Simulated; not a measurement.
# Na4N9P4, a composed functional: a self-consistent calculation at fixed positions

Program: an electronic-structure code (development build), plane waves with its own PAW datasets. The cell is a crystal's, with a point defect. It was generated, and needn't be a real material.

## Input

Lengths are in Å, energies in eV and positions fractional. Keys for the starting density, mixing and convergence are left out.

```yaml
crystal:
  lattice:
    - [-5.085499, -0.035516, 7.156132]
    - [2.572871, -2.568255, 3.612191]
    - [2.572339, 2.531675, 3.586499]
  atoms:
    - { symbol: Na, position: [0.246368, 0.240561, 0.259773] }
    - { symbol: Na, position: [0.754389, 0.737961, 0.748551] }
    - { symbol: Na, position: [0.382437, 0.871589, 0.87209] }
    - { symbol: Na, position: [0.868761, 0.380399, 0.37246] }
    - { symbol: "N", position: [8.8e-05, 0.872079, 0.383277] }
    - { symbol: "N", position: [0.501585, 0.38592, 0.869206] }
    - { symbol: "N", position: [0.309197, 0.690085, 0.440582] }
    - { symbol: "N", position: [0.816587, 0.168448, 0.94316] }
    - { symbol: "N", position: [0.121537, 0.251093, 0.747629] }
    - { symbol: "N", position: [0.614142, 0.75639, 0.256821] }
    - { symbol: "N", position: [0.066002, 0.691187, 0.933522] }
    - { symbol: "N", position: [0.557531, 0.188788, 0.437357] }
    - { symbol: P, position: [0.991805, 0.006778, 0.988215] }
    - { symbol: P, position: [0.502622, 0.499651, 0.48387] }
    - { symbol: P, position: [0.11817, 0.627109, 0.613265] }
    - { symbol: P, position: [0.626826, 0.126056, 0.134887] }
    - { symbol: "N", position: [0.997277, 0.888988, 0.712048] }
kpoints:
  mp_grid: { grid: [2, 4, 4], shift: [0.5, 0.5, 0.0] }
magnetization:
  spin_polarized: false
scf:
  occupations: { method: gaussian, width: 0.0393 }
  lower_state_search: "off"
hamiltonian:
  pseudopotentials: { kind: paw }
  xc: { exchange: r2scan, correlation: pbe }
basis:
  ecutwfc: 500
```

## Result

- Free energy: -12455.5193 eV per cell, -732.6776 eV per atom (its zero depends on the PAW datasets)
- Energy extrapolated to zero smearing: -12455.5187 eV per cell
- Valence electrons: 101
- k-points at the start of the run: 16
- Spin: not polarised

Electrons near each atom are the smooth valence density's integral over a sphere (radii in Å: Na 1.40, N 1.02, P 1.39). The spheres may overlap, only waves up to 11 Å⁻¹ are summed, and the values aren't ionic charges.

| Atom | Electrons |
|---|---|
| Na 1 | 8.35 |
| Na 2 | 8.39 |
| Na 3 | 8.37 |
| Na 4 | 8.38 |
| N 5 | 5.38 |
| N 6 | 5.17 |
| N 7 | 5.23 |
| N 8 | 5.43 |
| N 9 | 5.26 |
| N 10 | 5.33 |
| N 11 | 5.94 |
| N 12 | 5.35 |
| P 13 | 7.89 |
| P 14 | 7.20 |
| P 15 | 8.16 |
| P 16 | 7.01 |
| N 17 | 6.11 |

Long-wave Fourier components of the smooth valence density, as its integral over the cell times exp(-iG·r), in electrons:

| h k l | d, Å | Re | Im |
|---|---|---|---|
| 1 0 0 | 8.298 | 4.75 | 0.55 |
| 0 1 0 | 4.366 | 3.37 | 3.29 |
| 1 1 1 | 4.348 | -2.57 | 2.37 |
| 0 0 1 | 4.343 | -2.38 | 4.01 |
| 0 1 1 | 4.182 | -4.56 | 3.11 |
| 1 1 0 | 4.177 | 2.23 | 0.49 |
| 2 0 0 | 4.149 | 3.92 | 1.71 |
| 1 0 1 | 4.138 | -2.42 | 3.98 |
| 1 -1 0 | 3.612 | 3.27 | -2.57 |
| 1 0 -1 | 3.611 | -0.80 | -3.57 |
| 2 1 1 | 3.588 | -3.22 | 2.87 |
| 1 -1 -1 | 3.324 | -2.59 | -1.26 |
| 2 1 0 | 3.311 | 2.53 | 3.66 |
| 2 0 1 | 3.282 | -1.01 | 4.94 |

This state isn't known to be the ground state.
